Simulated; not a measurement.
# Al6Co4Au2, r2SCAN: a self-consistent calculation at fixed positions

Program: an electronic-structure code (development build), plane waves with its own PAW datasets. The cell is a known structure type with other elements put in, then strained and with its atoms displaced. It was generated, and needn't be a real material.

## Input

Lengths are in Å, energies in eV and positions fractional. Keys for the starting density, mixing and convergence are left out.

```yaml
crystal:
  lattice:
    - [4.677784, 3.620062, 0.020309]
    - [4.666909, -3.60594, -0.000568]
    - [-0.009969, -0.013691, -4.741451]
  atoms:
    - { symbol: Al, position: [0.500807, 0.889194, 0.779902] }
    - { symbol: Al, position: [0.498008, 0.080211, 0.251103] }
    - { symbol: Al, position: [0.942517, 0.484284, 0.230288] }
    - { symbol: Al, position: [0.064051, 0.540151, 0.733265] }
    - { symbol: Co, position: [0.157458, 0.238192, 0.954376] }
    - { symbol: Co, position: [0.771016, 0.819495, 0.469416] }
    - { symbol: Co, position: [0.835496, 0.812377, 0.006328] }
    - { symbol: Co, position: [0.178162, 0.202639, 0.551172] }
    - { symbol: Al, position: [0.055939, 0.943841, 0.726022] }
    - { symbol: Al, position: [0.924877, 0.046596, 0.272599] }
    - { symbol: Au, position: [0.653149, 0.365685, 0.721732] }
    - { symbol: Au, position: [0.363903, 0.631887, 0.280894] }
kpoints:
  mp_grid: { grid: [3, 3, 4], shift: [0.0, 0.5, 0.0] }
magnetization:
  spin_polarized: false
scf:
  occupations: { method: methfessel_paxton, width: 0.0307 }
  lower_state_search: "off"
hamiltonian:
  pseudopotentials: { kind: paw }
  xc: r2scan
basis:
  ecutwfc: 500
```

## Result

- Free energy: -50089.5359 eV per cell, -4174.1280 eV per atom (its zero depends on the PAW datasets)
- Energy extrapolated to zero smearing: -50089.5359 eV per cell
- Valence electrons: 124
- k-points at the start of the run: 19
- Spin: not polarised

Electrons near each atom are the smooth valence density's integral over a sphere (radii in Å: Al 1.40, Co 1.39, Au 1.40). The spheres may overlap, only waves up to 11 Å⁻¹ are summed, and the values aren't ionic charges.

| Atom | Electrons |
|---|---|
| Al 1 | 2.72 |
| Al 2 | 2.62 |
| Al 3 | 2.98 |
| Al 4 | 3.32 |
| Co 5 | 17.98 |
| Co 6 | 17.81 |
| Co 7 | 17.86 |
| Co 8 | 18.05 |
| Al 9 | 3.44 |
| Al 10 | 3.39 |
| Au 11 | 17.73 |
| Au 12 | 17.75 |

Long-wave Fourier components of the smooth valence density, as its integral over the cell times exp(-iG·r), in electrons:

| h k l | d, Å | Re | Im |
|---|---|---|---|
| 1 0 0 | 5.724 | 8.57 | 3.05 |
| 0 1 0 | 5.708 | -0.67 | -1.34 |
| 0 0 1 | 4.741 | -5.47 | 5.56 |
| 1 1 0 | 4.672 | -15.9 | -0.31 |
| 1 0 -1 | 3.664 | 18.9 | -5.42 |
| 0 1 1 | 3.651 | 28.6 | -0.04 |
| 0 1 -1 | 3.644 | -29.0 | -0.50 |
| 1 0 1 | 3.639 | 0.27 | 3.81 |
| 1 -1 0 | 3.613 | 46.1 | 11.4 |
| 1 1 -1 | 3.335 | -11.9 | 7.96 |
| 1 1 1 | 3.321 | 6.02 | 1.03 |
| 1 -1 -1 | 2.882 | -20.3 | -4.59 |
| 1 -1 1 | 2.866 | 20.1 | 1.20 |
| 2 1 0 | 2.864 | -55.3 | -0.75 |

This state isn't known to be the ground state.
